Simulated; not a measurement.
# Se6Gd2Ba2Au2, PBE: a self-consistent calculation at fixed positions

Program: an electronic-structure code (development build), plane waves with its own PAW datasets. The cell is strained, with displaced atoms. It was generated, and needn't be a real material.

## Input

Lengths are in Å, energies in eV and positions fractional. Keys for the starting density, mixing and convergence are left out.

```yaml
crystal:
  lattice:
    - [4.058326, 0.000836, 0.000241]
    - [2.02777, -6.762594, 0.000498]
    - [-0.000611, 0.000573, -10.267935]
  atoms:
    - { symbol: Se, position: [0.372377, 0.277798, 0.950058] }
    - { symbol: Se, position: [0.638738, 0.730232, 0.452824] }
    - { symbol: Se, position: [0.636513, 0.717014, 0.057773] }
    - { symbol: Se, position: [0.35361, 0.281969, 0.547849] }
    - { symbol: Gd, position: [0.98889, 0.003514, 0.00581] }
    - { symbol: Gd, position: [0.00114, 0.993795, 0.502874] }
    - { symbol: Ba, position: [0.754665, 0.495966, 0.752672] }
    - { symbol: Ba, position: [0.237233, 0.510673, 0.24697] }
    - { symbol: Se, position: [0.069075, 0.845516, 0.75402] }
    - { symbol: Se, position: [0.91463, 0.15441, 0.249777] }
    - { symbol: Au, position: [0.462214, 0.066059, 0.757083] }
    - { symbol: Au, position: [0.532496, 0.928519, 0.254803] }
kpoints:
  mp_grid: { grid: [5, 3, 2], shift: [0.0, 0.0, 0.5] }
magnetization:
  spin_polarized: false
scf:
  occupations: { method: fermi_dirac }
  lower_state_search: "off"
hamiltonian:
  pseudopotentials: { kind: paw }
  xc: pbe
basis:
  ecutwfc: 420
```

## Result

- Free energy: -89678.7619 eV per cell, -7473.2302 eV per atom (its zero depends on the PAW datasets)
- Energy extrapolated to zero smearing: -89677.9411 eV per cell
- Valence electrons: 190
- k-points at the start of the run: 15
- Spin: not polarised

Electrons near each atom are the smooth valence density's integral over a sphere (radii in Å: Se 1.40, Gd 1.40, Ba 1.40, Au 1.40). The spheres may overlap, only waves up to 11 Å⁻¹ are summed, and the values aren't ionic charges.

| Atom | Electrons |
|---|---|
| Se 1 | 15.24 |
| Se 2 | 15.26 |
| Se 3 | 15.22 |
| Se 4 | 15.15 |
| Gd 5 | 15.99 |
| Gd 6 | 15.98 |
| Ba 7 | 7.42 |
| Ba 8 | 7.43 |
| Se 9 | 15.34 |
| Se 10 | 15.32 |
| Au 11 | 18.09 |
| Au 12 | 18.12 |

Long-wave Fourier components of the smooth valence density, as its integral over the cell times exp(-iG·r), in electrons:

| h k l | d, Å | Re | Im |
|---|---|---|---|
| 0 0 1 | 10.268 | 0.58 | -0.98 |
| 0 1 0 | 6.763 | 53.4 | 1.20 |
| 0 1 -1 | 5.648 | -8.94 | -1.50 |
| 0 1 1 | 5.648 | 7.93 | -1.74 |
| 0 0 2 | 5.134 | 1.10 | 0.24 |
| 0 1 -2 | 4.089 | -12.3 | -3.02 |
| 0 1 2 | 4.089 | -10.0 | 0.81 |
| 1 0 0 | 3.888 | -12.1 | 1.59 |
| 1 1 0 | 3.887 | -11.9 | 1.66 |
| 1 0 -1 | 3.636 | -20.6 | 0.69 |
| 1 0 1 | 3.636 | 18.8 | 1.75 |
| 1 1 -1 | 3.635 | 21.6 | 1.17 |
| 1 1 1 | 3.635 | -17.7 | 0.16 |
| 0 0 3 | 3.423 | -4.38 | -1.38 |

This state isn't known to be the ground state.
